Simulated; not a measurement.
# CoW2B2, r2SCAN +U: a self-consistent calculation at fixed positions

Program: an electronic-structure code (development build), plane waves with its own PAW datasets. The cell is strained, with displaced atoms. It was generated, and needn't be a real material.

## Input

Lengths are in Å, energies in eV and positions fractional. Keys for the starting density, mixing and convergence are left out.

```yaml
crystal:
  lattice:
    - [-0.004068, 0.004382, 3.224864]
    - [3.571498, -2.304554, 1.604755]
    - [3.573901, 2.301973, -1.613815]
  atoms:
    - { symbol: Co, position: [0.002478, 0.997953, 0.001915] }
    - { symbol: W, position: [0.50623, 0.710464, 0.705771] }
    - { symbol: W, position: [0.498522, 0.296497, 0.289974] }
    - { symbol: B, position: [0.79185, 0.712684, 0.288051] }
    - { symbol: B, position: [0.186906, 0.312986, 0.689563] }
kpoints:
  mp_grid: { grid: [7, 5, 5], shift: [0.0, 0.0, 0.0] }
magnetization:
  spin_polarized: false
scf:
  occupations: { method: fermi_dirac, width: 0.0911 }
  lower_state_search: "off"
hamiltonian:
  pseudopotentials: { kind: paw }
  xc: r2scan
  hubbard:
    projectors: all-electron-ortho-atomic
    sites: [{ species: Co, l: d, u_eff: 2.21 }]
basis:
  ecutwfc: 500
```

## Result

- Free energy: -26239.3900 eV per cell, -5247.8780 eV per atom (its zero depends on the PAW datasets)
- Energy extrapolated to zero smearing: -26239.3552 eV per cell
- Valence electrons: 51
- k-points at the start of the run: 88
- Spin: not polarised

Electrons near each atom are the smooth valence density's integral over a sphere (radii in Å: Co 1.39, W 1.40, B 1.15). The spheres may overlap, only waves up to 11 Å⁻¹ are summed, and the values aren't ionic charges.

| Atom | Electrons |
|---|---|
| Co 1 | 17.60 |
| W 2 | 12.66 |
| W 3 | 12.65 |
| B 4 | 3.19 |
| B 5 | 3.17 |

Eigenvalues of the Hubbard occupation matrices (for one spin):

- Co 1 3d: 0.74 0.76 0.78 0.80 0.87

Long-wave Fourier components of the smooth valence density, as its integral over the cell times exp(-iG·r), in electrons:

| h k l | d, Å | Re | Im |
|---|---|---|---|
| 0 1 0 | 3.876 | 8.00 | 0.39 |
| 0 0 1 | 3.873 | 8.13 | -0.32 |
| 0 1 1 | 3.573 | 2.16 | 0.10 |
| 1 0 -1 | 2.942 | 14.0 | -0.15 |
| 1 1 0 | 2.937 | 13.4 | -0.13 |
| 1 0 0 | 2.646 | 0.09 | 0.06 |
| 1 1 -1 | 2.639 | 0.05 | 0.68 |
| 0 1 -1 | 2.305 | 19.5 | 0.14 |
| 1 -1 -1 | 2.129 | 17.9 | -0.18 |
| 1 0 -2 | 2.124 | 17.8 | -0.24 |
| 1 1 1 | 2.124 | 18.0 | -0.30 |
| 1 2 0 | 2.121 | 17.9 | -0.37 |
| 0 2 1 | 2.117 | 15.9 | -0.01 |
| 0 1 2 | 2.115 | 15.9 | -0.11 |

This state isn't known to be the ground state.
